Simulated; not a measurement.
# SnLiPd2, a composed functional: a self-consistent calculation at fixed positions

Program: an electronic-structure code (development build), plane waves with its own PAW datasets. The cell is a slab in vacuum. It was generated, and needn't be a real material.

## Input

Lengths are in Å, energies in eV and positions fractional. Keys for the starting density, mixing and convergence are left out.

```yaml
crystal:
  lattice:
    - [4.487997, 0.0, 0.0]
    - [2.245155, 3.855715, 0.0]
    - [0.0, 0.0, 14.150244]
  atoms:
    - { symbol: Sn, position: [0.304964, 0.315669, 0.209027] }
    - { symbol: Li, position: [0.60105, 0.655827, 0.098534] }
    - { symbol: Pd, position: [0.317829, 0.253888, 0.043826] }
    - { symbol: Pd, position: [0.951976, 0.919565, 0.150222] }
kpoints:
  mp_grid: { grid: [5, 5, 1], shift: [0.0, 0.0, 0.0] }
magnetization:
  spin_polarized: false
scf:
  occupations: { method: fermi_dirac, width: 0.0901 }
  lower_state_search: "off"
hamiltonian:
  pseudopotentials: { kind: paw }
  xc: { exchange: r2scan, correlation: pbe }
basis:
  ecutwfc: 500
```

## Result

- Free energy: -20212.6136 eV per cell, -5053.1534 eV per atom (its zero depends on the PAW datasets)
- Energy extrapolated to zero smearing: -20212.5828 eV per cell
- Valence electrons: 53
- k-points at the start of the run: 13
- Spin: not polarised

Electrons near each atom are the smooth valence density's integral over a sphere (radii in Å: Sn 1.40, Li 1.40, Pd 1.40). The spheres may overlap, only waves up to 11 Å⁻¹ are summed, and the values aren't ionic charges.

| Atom | Electrons |
|---|---|
| Sn 1 | 12.40 |
| Li 2 | 2.91 |
| Pd 3 | 17.32 |
| Pd 4 | 17.35 |

Long-wave Fourier components of the smooth valence density, as its integral over the cell times exp(-iG·r), in electrons:

| h k l | d, Å | Re | Im |
|---|---|---|---|
| 0 0 1 | 14.150 | 33.1 | -33.9 |
| 0 0 2 | 7.075 | -1.01 | -33.1 |
| 0 0 3 | 4.717 | -12.3 | -10.2 |
| 1 1 0 | 3.879 | -10.0 | 20.7 |
| 1 0 0 | 3.878 | 2.52 | -16.4 |
| 0 1 0 | 3.856 | 6.67 | -14.2 |
| 1 1 1 | 3.741 | 6.70 | 14.0 |
| 1 1 -1 | 3.741 | -22.8 | 8.86 |
| 1 0 1 | 3.740 | -8.09 | -15.6 |
| 1 0 -1 | 3.740 | 8.18 | -5.93 |
| 0 1 1 | 3.720 | -1.10 | -15.0 |
| 0 1 -1 | 3.720 | 10.6 | -4.78 |
| 0 0 4 | 3.538 | -1.57 | 2.52 |
| 1 1 2 | 3.402 | 6.07 | -3.09 |

This state isn't known to be the ground state.
